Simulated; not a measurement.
# Ca7ZrZn8Sn8, LDA: a self-consistent calculation at fixed positions

Program: an electronic-structure code (development build), plane waves with its own PAW datasets. The cell is a crystal's, with a point defect. It was generated, and needn't be a real material.

## Input

Lengths are in Å, energies in eV and positions fractional. Keys for the starting density, mixing and convergence are left out.

```yaml
crystal:
  lattice:
    - [6.735077, 3.997126, -0.211752]
    - [-4.57227, 8.136659, -0.069325]
    - [4.36551, -0.18496, 7.544857]
  atoms:
    - { symbol: Ca, position: [0.38515, 0.350373, 0.271894] }
    - { symbol: Ca, position: [0.341382, 0.82897, 0.24039] }
    - { symbol: Ca, position: [0.881718, 0.066441, 0.247513] }
    - { symbol: Ca, position: [0.869009, 0.575713, 0.232651] }
    - { symbol: Zr, position: [0.120897, 0.452622, 0.722492] }
    - { symbol: Ca, position: [0.166453, 0.929851, 0.753158] }
    - { symbol: Ca, position: [0.641303, 0.20439, 0.732439] }
    - { symbol: Ca, position: [0.606047, 0.705296, 0.727186] }
    - { symbol: Zn, position: [0.148438, 0.269967, 0.053565] }
    - { symbol: Zn, position: [0.164468, 0.754597, 0.991303] }
    - { symbol: Zn, position: [0.627487, 0.003533, 0.057732] }
    - { symbol: Zn, position: [0.648237, 0.500953, 0.056599] }
    - { symbol: Zn, position: [0.028265, 0.15411, 0.576122] }
    - { symbol: Zn, position: [0.083558, 0.619439, 0.504093] }
    - { symbol: Zn, position: [0.589913, 0.409726, 0.53319] }
    - { symbol: Zn, position: [0.551303, 0.895622, 0.579882] }
    - { symbol: Sn, position: [0.43584, 0.102419, 0.459985] }
    - { symbol: Sn, position: [0.44728, 0.601567, 0.466394] }
    - { symbol: Sn, position: [0.923876, 0.364302, 0.441816] }
    - { symbol: Sn, position: [0.96463, 0.881467, 0.42677] }
    - { symbol: Sn, position: [0.360454, 0.526295, 0.975779] }
    - { symbol: Sn, position: [0.363804, 0.980987, 0.941818] }
    - { symbol: Sn, position: [0.848082, 0.21474, 0.988079] }
    - { symbol: Sn, position: [0.882479, 0.765669, 0.935673] }
kpoints:
  mp_grid: { grid: [3, 2, 3], shift: [0.0, 0.5, 0.5] }
magnetization:
  spin_polarized: false
scf:
  occupations: { method: fermi_dirac }
  lower_state_search: "off"
hamiltonian:
  pseudopotentials: { kind: paw }
  xc: lda
basis:
  ecutwfc: 420
```

## Result

- Free energy: -89499.2284 eV per cell, -3729.1345 eV per atom (its zero depends on the PAW datasets)
- Energy extrapolated to zero smearing: -89499.0881 eV per cell
- Valence electrons: 290
- k-points at the start of the run: 9
- Spin: not polarised

Electrons near each atom are the smooth valence density's integral over a sphere (radii in Å: Ca 1.40, Zr 1.40, Zn 1.40, Sn 1.40). The spheres may overlap, only waves up to 11 Å⁻¹ are summed, and the values aren't ionic charges.

| Atom | Electrons |
|---|---|
| Ca 1 | 8.60 |
| Ca 2 | 8.58 |
| Ca 3 | 8.60 |
| Ca 4 | 8.51 |
| Zr 5 | 9.80 |
| Ca 6 | 8.65 |
| Ca 7 | 8.50 |
| Ca 8 | 8.64 |
| Zn 9 | 11.18 |
| Zn 10 | 11.52 |
| Zn 11 | 11.35 |
| Zn 12 | 11.23 |
| Zn 13 | 11.28 |
| Zn 14 | 11.25 |
| Zn 15 | 11.52 |
| Zn 16 | 11.37 |
| Sn 17 | 12.32 |
| Sn 18 | 12.55 |
| Sn 19 | 12.47 |
| Sn 20 | 12.43 |
| Sn 21 | 12.40 |
| Sn 22 | 12.55 |
| Sn 23 | 12.37 |
| Sn 24 | 12.45 |

Long-wave Fourier components of the smooth valence density, as the integral over the cell of the density times exp(-iG·r), in electrons:

| h k l | d, Å | Re | Im |
|---|---|---|---|
| 0 1 0 | 8.887 | -1.24 | 3.91 |
| 0 0 1 | 7.625 | -1.88 | 0.12 |
| 1 0 0 | 7.114 | -0.62 | -3.84 |
| 0 1 -1 | 6.922 | 14.6 | 0.94 |
| 1 0 1 | 6.814 | 6.16 | -6.71 |
| 1 1 0 | 6.005 | 14.0 | -3.91 |
| 1 -1 1 | 5.784 | -5.41 | -6.00 |
| 1 -1 0 | 5.192 | -12.4 | 6.19 |
| 1 1 1 | 5.096 | 6.80 | -0.38 |
| 0 1 1 | 5.073 | 1.03 | 12.2 |
| 0 2 -1 | 4.478 | -9.00 | 7.64 |
| 0 2 0 | 4.444 | 12.3 | 3.46 |
| 1 1 -1 | 4.412 | -2.77 | 7.61 |
| 1 0 -1 | 4.369 | -3.71 | 1.31 |

This state isn't known to be the ground state.
